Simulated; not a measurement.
# Nd2Cu2O2S2, PBE: a self-consistent calculation at fixed positions

Program: an electronic-structure code (development build), plane waves with its own PAW datasets. The cell is disordered. It was generated, and needn't be a real material.

## Input

Lengths are in Å, energies in eV and positions fractional. Keys for the starting density, mixing and convergence are left out.

```yaml
crystal:
  lattice:
    - [4.965993, 0.948489, 0.679752]
    - [0.223561, 5.127908, -0.142303]
    - [-0.074337, -0.399426, 5.587058]
  atoms:
    - { symbol: Nd, position: [0.764419, 0.345049, 0.091158] }
    - { symbol: Nd, position: [0.327202, 0.948897, 0.232058] }
    - { symbol: Cu, position: [0.654568, 0.580546, 0.613154] }
    - { symbol: Cu, position: [0.530974, 0.098134, 0.689205] }
    - { symbol: O, position: [0.289512, 0.45607, 0.36126] }
    - { symbol: O, position: [0.838579, 0.830283, 0.279578] }
    - { symbol: S, position: [0.25003, 0.491457, 0.936828] }
    - { symbol: S, position: [0.918418, 0.814929, 0.846801] }
kpoints:
  mp_grid: { grid: [4, 4, 3], shift: [0.0, 0.0, 0.5] }
magnetization:
  spin_polarized: false
scf:
  occupations: { method: fermi_dirac }
  lower_state_search: "off"
hamiltonian:
  pseudopotentials: { kind: paw }
  xc: pbe
basis:
  ecutwfc: 420
```

## Result

- Free energy: -30848.7325 eV per cell, -3856.0916 eV per atom (its zero depends on the PAW datasets)
- Energy extrapolated to zero smearing: -30848.1539 eV per cell
- Valence electrons: 90
- k-points at the start of the run: 26
- Spin: not polarised

Electrons near each atom are the smooth valence density's integral over a sphere (radii in Å: Nd 1.40, Cu 1.40, O 0.95, S 1.32). The spheres may overlap, only waves up to 11 Å⁻¹ are summed, and the values aren't ionic charges.

| Atom | Electrons |
|---|---|
| Nd 1 | 11.60 |
| Nd 2 | 11.48 |
| Cu 3 | 18.29 |
| Cu 4 | 18.41 |
| O 5 | 5.44 |
| O 6 | 5.46 |
| S 7 | 5.44 |
| S 8 | 5.39 |

Long-wave Fourier components of the smooth valence density, as its integral over the cell times exp(-iG·r), in electrons:

| h k l | d, Å | Re | Im |
|---|---|---|---|
| 0 0 1 | 5.524 | -7.01 | 6.93 |
| 0 1 0 | 4.963 | -2.42 | 0.33 |
| 1 0 0 | 4.927 | -24.7 | 15.6 |
| 1 1 0 | 4.004 | -7.52 | -1.28 |
| 0 1 -1 | 3.950 | -0.24 | -5.05 |
| 1 0 1 | 3.947 | 0.95 | -20.8 |
| 0 1 1 | 3.478 | 6.32 | -6.86 |
| 1 0 -1 | 3.456 | 27.5 | 11.0 |
| 1 1 1 | 3.251 | 1.84 | -5.32 |
| 1 1 -1 | 3.234 | 13.2 | 11.6 |
| 1 -1 0 | 3.143 | -2.04 | -16.0 |
| 1 -1 1 | 2.950 | -4.45 | 2.58 |
| 0 0 2 | 2.762 | -15.1 | -20.9 |
| 1 0 2 | 2.559 | 28.1 | 20.3 |

This state isn't known to be the ground state.
